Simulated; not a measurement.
# ThS, r2SCAN: a self-consistent calculation at fixed positions

Program: an electronic-structure code (development build), plane waves with its own PAW datasets. The cell is a known structure type with other elements put in, at an estimated volume. It was generated, and needn't be a real material.

## Input

Lengths are in Å, energies in eV and positions fractional. Keys for the starting density, mixing and convergence are left out.

```yaml
crystal:
  lattice:
    - [0.0, 2.801108, 2.801108]
    - [2.801108, 0.0, 2.801108]
    - [2.801108, 2.801108, 0.0]
  atoms:
    - { symbol: Th, position: [0.0, 0.0, 0.0] }
    - { symbol: S, position: [0.5, 0.5, 0.5] }
kpoints:
  mp_grid: { grid: [6, 6, 6], shift: [0.0, 0.0, 0.0] }
magnetization:
  spin_polarized: false
scf:
  occupations: { method: gaussian, width: 0.0197 }
  lower_state_search: "off"
hamiltonian:
  pseudopotentials: { kind: paw }
  xc: r2scan
basis:
  ecutwfc: 500
```

## Result

- Free energy: -14154.3057 eV per cell, -7077.1528 eV per atom (its zero depends on the PAW datasets)
- Energy extrapolated to zero smearing: -14154.3047 eV per cell
- Valence electrons: 18
- k-points at the start of the run: 16
- Spin: not polarised

Electrons near each atom are the smooth valence density's integral over a sphere (radii in Å: Th 1.40, S 1.32). The spheres may overlap, only waves up to 11 Å⁻¹ are summed, and the values aren't ionic charges.

| Atom | Electrons |
|---|---|
| Th 1 | 8.67 |
| S 2 | 5.71 |

Long-wave Fourier components of the smooth valence density, as its integral over the cell times exp(-iG·r), in electrons:

| h k l | d, Å | Re | Im |
|---|---|---|---|
| 0 1 0 | 3.234 | 1.43 | 0.00 |
| 1 0 0 | 3.234 | 1.43 | 0.00 |
| 0 0 1 | 3.234 | 1.43 | 0.00 |
| 1 1 1 | 3.234 | 1.43 | 0.00 |
| 0 1 1 | 2.801 | 5.59 | 0.00 |
| 1 0 1 | 2.801 | 5.59 | 0.00 |
| 1 1 0 | 2.801 | 5.59 | 0.00 |
| 0 1 -1 | 1.981 | 1.77 | 0.00 |
| 1 0 -1 | 1.981 | 1.77 | 0.00 |
| 1 1 2 | 1.981 | 1.77 | 0.00 |
| 1 2 1 | 1.981 | 1.77 | 0.00 |
| 1 -1 0 | 1.981 | 1.77 | 0.00 |
| 2 1 1 | 1.981 | 1.77 | 0.00 |
| 0 2 1 | 1.689 | 0.03 | 0.00 |

This state isn't known to be the ground state.
